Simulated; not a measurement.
# Ni2LiSn, PBE: a self-consistent calculation at fixed positions

Program: an electronic-structure code (development build), plane waves with its own PAW datasets. The cell matches entry 7222889 of the Crystallography Open Database, at 1.013 times its volume per atom.

## Input

Lengths are in Å, energies in eV and positions fractional. Keys for the starting density, mixing and convergence are left out.

```yaml
crystal:
  lattice:
    - [0.0, 2.994693, 2.994693]
    - [2.994693, 0.0, 2.994693]
    - [2.994693, 2.994693, 0.0]
  atoms:
    - { symbol: Ni, position: [0.25, 0.25, 0.25] }
    - { symbol: Ni, position: [0.75, 0.75, 0.75] }
    - { symbol: Li, position: [0.5, 0.5, 0.5] }
    - { symbol: Sn, position: [0.0, 0.0, 0.0] }
kpoints:
  mp_grid: { grid: [5, 5, 5], shift: [0.0, 0.0, 0.0] }
magnetization:
  spin_polarized: false
scf:
  occupations: { method: fermi_dirac }
  lower_state_search: "off"
hamiltonian:
  pseudopotentials: { kind: paw }
  xc: pbe
basis:
  ecutwfc: 420
```

## Result

- Free energy: -17909.4370 eV per cell, -4477.3593 eV per atom (its zero depends on the PAW datasets)
- Energy extrapolated to zero smearing: -17909.3960 eV per cell
- Valence electrons: 53
- k-points at the start of the run: 10
- Spin: not polarised

Electrons near each atom are the smooth valence density's integral over a sphere (radii in Å: Ni 1.38, Li 1.40, Sn 1.40). The spheres may overlap, only waves up to 11 Å⁻¹ are summed, and the values aren't ionic charges.

| Atom | Electrons |
|---|---|
| Ni 1 | 17.70 |
| Ni 2 | 17.70 |
| Li 3 | 3.23 |
| Sn 4 | 12.63 |

Long-wave Fourier components of the smooth valence density, as its integral over the cell times exp(-iG·r), in electrons:

| h k l | d, Å | Re | Im |
|---|---|---|---|
| 0 1 0 | 3.458 | 7.06 | 0.00 |
| 1 0 0 | 3.458 | 7.06 | 0.00 |
| 0 0 1 | 3.458 | 7.06 | 0.00 |
| 1 1 1 | 3.458 | 7.06 | 0.00 |
| 0 1 1 | 2.995 | -17.2 | 0.00 |
| 1 0 1 | 2.995 | -17.2 | 0.00 |
| 1 1 0 | 2.995 | -17.2 | 0.00 |
| 1 -1 0 | 2.118 | 29.1 | 0.00 |
| 0 1 -1 | 2.118 | 29.1 | 0.00 |
| 1 0 -1 | 2.118 | 29.1 | 0.00 |
| 1 2 1 | 2.118 | 29.1 | 0.00 |
| 2 1 1 | 2.118 | 29.1 | 0.00 |
| 1 1 2 | 2.118 | 29.1 | 0.00 |
| 1 -1 1 | 1.806 | 3.08 | 0.00 |

This state isn't known to be the ground state.
